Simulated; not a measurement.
# Ga4P8, r2SCAN: a self-consistent calculation at fixed positions

Program: an electronic-structure code (development build), plane waves with its own PAW datasets. The cell is a known structure type with other elements put in, then strained and with its atoms displaced. It was generated, and needn't be a real material.

## Input

Lengths are in Å, energies in eV and positions fractional. Keys for the starting density, mixing and convergence are left out.

```yaml
crystal:
  lattice:
    - [8.670142, 0.002306, -0.006641]
    - [0.001738, 6.581321, -0.077625]
    - [-0.002714, -0.042106, 3.554017]
  atoms:
    - { symbol: Ga, position: [0.842086, 0.2261, 0.241779] }
    - { symbol: Ga, position: [0.160919, 0.778116, 0.750124] }
    - { symbol: Ga, position: [0.348151, 0.278626, 0.733277] }
    - { symbol: Ga, position: [0.660255, 0.718528, 0.257] }
    - { symbol: P, position: [0.152438, 0.081853, 0.246961] }
    - { symbol: P, position: [0.848528, 0.920573, 0.744843] }
    - { symbol: P, position: [0.646323, 0.424632, 0.740561] }
    - { symbol: P, position: [0.352283, 0.576444, 0.224831] }
    - { symbol: P, position: [0.536624, 0.122155, 0.232159] }
    - { symbol: P, position: [0.464572, 0.880896, 0.73111] }
    - { symbol: P, position: [0.042692, 0.379474, 0.754618] }
    - { symbol: P, position: [0.970121, 0.625542, 0.2595] }
kpoints:
  mp_grid: { grid: [2, 3, 5], shift: [0.5, 0.5, 0.5] }
magnetization:
  spin_polarized: false
scf:
  occupations: { method: fermi_dirac, width: 0.0245 }
  lower_state_search: "off"
hamiltonian:
  pseudopotentials: { kind: paw }
  xc: r2scan
basis:
  ecutwfc: 500
```

## Result

- Free energy: -21227.9333 eV per cell, -1768.9944 eV per atom (its zero depends on the PAW datasets)
- Energy extrapolated to zero smearing: -21227.9301 eV per cell
- Valence electrons: 92
- k-points at the start of the run: 15
- Spin: not polarised

Electrons near each atom are the smooth valence density's integral over a sphere (radii in Å: Ga 1.40, P 1.39). The spheres may overlap, only waves up to 11 Å⁻¹ are summed, and the values aren't ionic charges.

| Atom | Electrons |
|---|---|
| Ga 1 | 11.90 |
| Ga 2 | 11.95 |
| Ga 3 | 11.98 |
| Ga 4 | 11.95 |
| P 5 | 4.24 |
| P 6 | 4.23 |
| P 7 | 4.28 |
| P 8 | 4.26 |
| P 9 | 4.44 |
| P 10 | 4.42 |
| P 11 | 4.40 |
| P 12 | 4.41 |

Long-wave Fourier components of the smooth valence density, as its integral over the cell times exp(-iG·r), in electrons:

| h k l | d, Å | Re | Im |
|---|---|---|---|
| 1 0 0 | 8.670 | -0.66 | -0.11 |
| 0 1 0 | 6.580 | -0.62 | -0.08 |
| 1 1 0 | 5.243 | 1.95 | 0.20 |
| 1 -1 0 | 5.240 | 1.73 | -0.70 |
| 2 0 0 | 4.335 | -9.93 | 0.12 |
| 2 1 0 | 3.621 | 28.4 | -0.93 |
| 2 -1 0 | 3.619 | -28.6 | 1.29 |
| 0 0 1 | 3.553 | -0.84 | 0.00 |
| 0 2 0 | 3.290 | -30.7 | 0.11 |
| 1 0 -1 | 3.290 | -25.9 | 1.06 |
| 1 0 1 | 3.286 | 27.7 | -0.11 |
| 0 1 -1 | 3.158 | 0.34 | -0.58 |
| 0 1 1 | 3.096 | -0.02 | 0.19 |
| 1 2 0 | 3.076 | 7.18 | -0.01 |

This state isn't known to be the ground state.
